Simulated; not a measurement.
# S14C, r2SCAN: a self-consistent calculation at fixed positions

Program: an electronic-structure code (development build), plane waves with its own PAW datasets. The cell is disordered. It was generated, and needn't be a real material.

## Input

Lengths are in Å, energies in eV and positions fractional. Keys for the starting density, mixing and convergence are left out.

```yaml
crystal:
  lattice:
    - [8.134291, -1.262335, 1.046663]
    - [-0.680839, 7.362389, 0.4391]
    - [-1.226726, 1.971186, 7.016302]
  atoms:
    - { symbol: S, position: [0.943876, 0.049454, 0.042845] }
    - { symbol: S, position: [0.719646, 0.773804, 0.367936] }
    - { symbol: S, position: [0.299551, 0.270323, 0.053261] }
    - { symbol: S, position: [0.073769, 0.960462, 0.470988] }
    - { symbol: S, position: [0.433533, 0.964853, 0.387408] }
    - { symbol: S, position: [0.902893, 0.458645, 0.798681] }
    - { symbol: S, position: [0.535975, 0.472459, 0.715929] }
    - { symbol: S, position: [0.171522, 0.317114, 0.617344] }
    - { symbol: S, position: [0.517514, 0.034333, 0.806132] }
    - { symbol: S, position: [0.792847, 0.251964, 0.496734] }
    - { symbol: S, position: [0.789508, 0.832248, 0.763397] }
    - { symbol: S, position: [0.644359, 0.496743, 0.126272] }
    - { symbol: C, position: [0.056872, 0.370374, 0.229567] }
    - { symbol: S, position: [0.26614, 0.674689, 0.763642] }
    - { symbol: S, position: [0.195575, 0.784094, 0.113498] }
kpoints:
  mp_grid: { grid: [3, 3, 3], shift: [0.5, 0.5, 0.5] }
magnetization:
  spin_polarized: false
scf:
  occupations: { method: fermi_dirac }
  lower_state_search: "off"
hamiltonian:
  pseudopotentials: { kind: paw }
  xc: r2scan
basis:
  ecutwfc: 500
```

## Result

- Free energy: -12902.0957 eV per cell, -860.1397 eV per atom (its zero depends on the PAW datasets)
- Energy extrapolated to zero smearing: -12901.7998 eV per cell
- Valence electrons: 88
- k-points at the start of the run: 14
- Spin: not polarised

Electrons near each atom are the smooth valence density's integral over a sphere (radii in Å: S 1.32, C 1.06). The spheres may overlap, only waves up to 11 Å⁻¹ are summed, and the values aren't ionic charges.

| Atom | Electrons |
|---|---|
| S 1 | 4.69 |
| S 2 | 4.70 |
| S 3 | 4.71 |
| S 4 | 4.71 |
| S 5 | 4.68 |
| S 6 | 4.71 |
| S 7 | 4.71 |
| S 8 | 4.71 |
| S 9 | 4.71 |
| S 10 | 4.70 |
| S 11 | 4.70 |
| S 12 | 4.70 |
| C 13 | 2.78 |
| S 14 | 4.68 |
| S 15 | 4.71 |

Long-wave Fourier components of the smooth valence density, as its integral over the cell times exp(-iG·r), in electrons:

| h k l | d, Å | Re | Im |
|---|---|---|---|
| 1 0 0 | 8.068 | 2.71 | 0.47 |
| 0 0 1 | 6.959 | -0.52 | 6.52 |
| 0 1 0 | 6.805 | 1.50 | -0.94 |
| 0 1 1 | 5.932 | -4.39 | -5.69 |
| 1 -1 0 | 5.875 | 3.35 | 1.16 |
| 1 -1 -1 | 5.299 | 5.27 | -0.09 |
| 1 0 -1 | 5.283 | 1.51 | -0.72 |
| 1 0 1 | 5.256 | -1.83 | -6.56 |
| 1 1 0 | 4.717 | -0.72 | -4.74 |
| 1 1 1 | 4.387 | -3.91 | 2.27 |
| 0 1 -1 | 4.223 | -4.14 | 4.94 |
| 2 0 0 | 4.034 | -4.40 | -2.40 |
| 1 -1 1 | 3.964 | -0.52 | -5.02 |
| 2 -1 0 | 3.861 | 3.15 | 11.5 |

This state isn't known to be the ground state.
